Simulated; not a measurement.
# Ca2Ni2Si4, PBE: a self-consistent calculation at fixed positions

Program: an electronic-structure code (development build), plane waves with its own PAW datasets. The cell is a known structure type with other elements put in, then strained and with its atoms displaced. It was generated, and needn't be a real material.

## Input

Lengths are in Å, energies in eV and positions fractional. Keys for the starting density, mixing and convergence are left out.

```yaml
crystal:
  lattice:
    - [4.0576, 0.001114, 0.011602]
    - [2.027377, -5.100583, 0.018731]
    - [-0.019897, 0.017364, -6.962513]
  atoms:
    - { symbol: Ca, position: [0.416743, 0.124813, 0.255544] }
    - { symbol: Ca, position: [0.528109, 0.917275, 0.746384] }
    - { symbol: Ni, position: [0.317659, 0.42814, 0.761906] }
    - { symbol: Ni, position: [0.733733, 0.552205, 0.242096] }
    - { symbol: Si, position: [0.216961, 0.665746, 0.425742] }
    - { symbol: Si, position: [0.809928, 0.340412, 0.95301] }
    - { symbol: Si, position: [0.836937, 0.312366, 0.597661] }
    - { symbol: Si, position: [0.159517, 0.676957, 0.022475] }
kpoints:
  mp_grid: { grid: [5, 4, 3], shift: [0.0, 0.0, 0.0] }
magnetization:
  spin_polarized: false
scf:
  occupations: { method: fermi_dirac }
  lower_state_search: "off"
hamiltonian:
  pseudopotentials: { kind: paw }
  xc: pbe
basis:
  ecutwfc: 420
```

## Result

- Free energy: -17859.3235 eV per cell, -2232.4154 eV per atom (its zero depends on the PAW datasets)
- Energy extrapolated to zero smearing: -17859.2736 eV per cell
- Valence electrons: 72
- k-points at the start of the run: 31
- Spin: not polarised

Electrons near each atom are the smooth valence density's integral over a sphere (radii in Å: Ca 1.40, Ni 1.38, Si 1.40). The spheres may overlap, only waves up to 11 Å⁻¹ are summed, and the values aren't ionic charges.

| Atom | Electrons |
|---|---|
| Ca 1 | 8.50 |
| Ca 2 | 8.56 |
| Ni 3 | 18.11 |
| Ni 4 | 17.83 |
| Si 5 | 3.22 |
| Si 6 | 3.50 |
| Si 7 | 3.34 |
| Si 8 | 3.35 |

Long-wave Fourier components of the smooth valence density, as its integral over the cell times exp(-iG·r), in electrons:

| h k l | d, Å | Re | Im |
|---|---|---|---|
| 0 0 1 | 6.962 | 2.35 | 0.86 |
| 0 1 0 | 5.101 | -22.4 | -3.52 |
| 0 1 -1 | 4.125 | -8.33 | -1.77 |
| 0 1 1 | 4.105 | 3.38 | 1.70 |
| 1 0 0 | 3.771 | -17.1 | -0.98 |
| 1 1 0 | 3.770 | -12.0 | -0.34 |
| 0 0 2 | 3.481 | -37.3 | 1.10 |
| 1 1 -1 | 3.325 | 23.1 | -2.57 |
| 1 0 -1 | 3.321 | -21.1 | 4.98 |
| 1 0 1 | 3.311 | 21.4 | -4.68 |
| 1 1 1 | 3.305 | -23.0 | 3.69 |
| 0 1 -2 | 2.882 | 13.9 | 3.70 |
| 0 1 2 | 2.869 | 15.6 | 2.24 |
| 1 -1 0 | 2.607 | 7.54 | -4.88 |

This state isn't known to be the ground state.
